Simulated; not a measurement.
# MgOCH3, a composed functional: a self-consistent calculation at fixed positions

Program: an electronic-structure code (development build), plane waves with its own PAW datasets. The system is an isolated atom, molecule or cluster in a periodic box.

## Input

Lengths are in Å, energies in eV and positions fractional. Keys for the starting density, mixing and convergence are left out.

```yaml
crystal:
  lattice:
    - [14.870672, 0.0, 0.0]
    - [0.0, 14.870672, 0.0]
    - [0.0, 0.0, 14.870672]
  atoms:
    - { symbol: Mg, position: [0.5, 0.5, 0.5] }
    - { symbol: O, position: [0.595280044, 0.5, 0.566098674] }
    - { symbol: C, position: [0.375418445, 0.5, 0.586426027] }
    - { symbol: H, position: [0.394983785, 0.5, 0.657065163] }
    - { symbol: H, position: [0.335824185, 0.559922475, 0.571787669] }
    - { symbol: H, position: [0.335824185, 0.440077525, 0.571787669] }
kpoints:
  mp_grid: { grid: [1, 1, 1], shift: [0.0, 0.0, 0.0] }
magnetization:
  spin_polarized: false
scf:
  occupations: { method: methfessel_paxton, width: 0.061 }
  lower_state_search: "off"
hamiltonian:
  pseudopotentials: { kind: paw }
  xc: { exchange: { rpw86: 0.31, b88: 0.69 }, correlation: pbe }
basis:
  ecutwfc: 420
```

## Result

- Free energy: -2795.1067 eV per cell, -465.8511 eV per atom (its zero depends on the PAW datasets)
- Energy extrapolated to zero smearing: -2795.1016 eV per cell
- Valence electrons: 23
- k-points at the start of the run: 1
- Spin: not polarised

Electrons near each atom are the smooth valence density's integral over a sphere (radii in Å: Mg 1.40, O 0.95, C 1.06, H 0.66). The spheres may overlap, only waves up to 11 Å⁻¹ are summed, and the values aren't ionic charges.

| Atom | Electrons |
|---|---|
| Mg 1 | 9.56 |
| O 2 | 5.44 |
| C 3 | 4.31 |
| H 4 | 0.87 |
| H 5 | 0.87 |
| H 6 | 0.87 |

Long-wave Fourier components of the smooth valence density, as its integral over the cell times exp(-iG·r), in electrons:

| h k l | d, Å | Re | Im |
|---|---|---|---|
| 0 0 1 | 14.871 | -20.9 | 6.45 |
| 0 1 0 | 14.871 | -22.5 | 0.00 |
| 1 0 0 | 14.871 | -19.1 | -1.46 |
| 0 1 1 | 10.515 | 20.4 | -6.27 |
| 0 1 -1 | 10.515 | 20.4 | 6.27 |
| 1 0 1 | 10.515 | 18.7 | -3.81 |
| 1 0 -1 | 10.515 | 16.4 | 5.63 |
| 1 1 0 | 10.515 | 18.8 | 1.31 |
| 1 -1 0 | 10.515 | 18.8 | 1.31 |
| 1 1 1 | 8.586 | -18.3 | 3.81 |
| 1 1 -1 | 8.586 | -16.1 | -5.38 |
| 1 -1 1 | 8.586 | -18.3 | 3.81 |
| 1 -1 -1 | 8.586 | -16.1 | -5.38 |
| 0 0 2 | 7.435 | 15.5 | -10.4 |

This state isn't known to be the ground state.
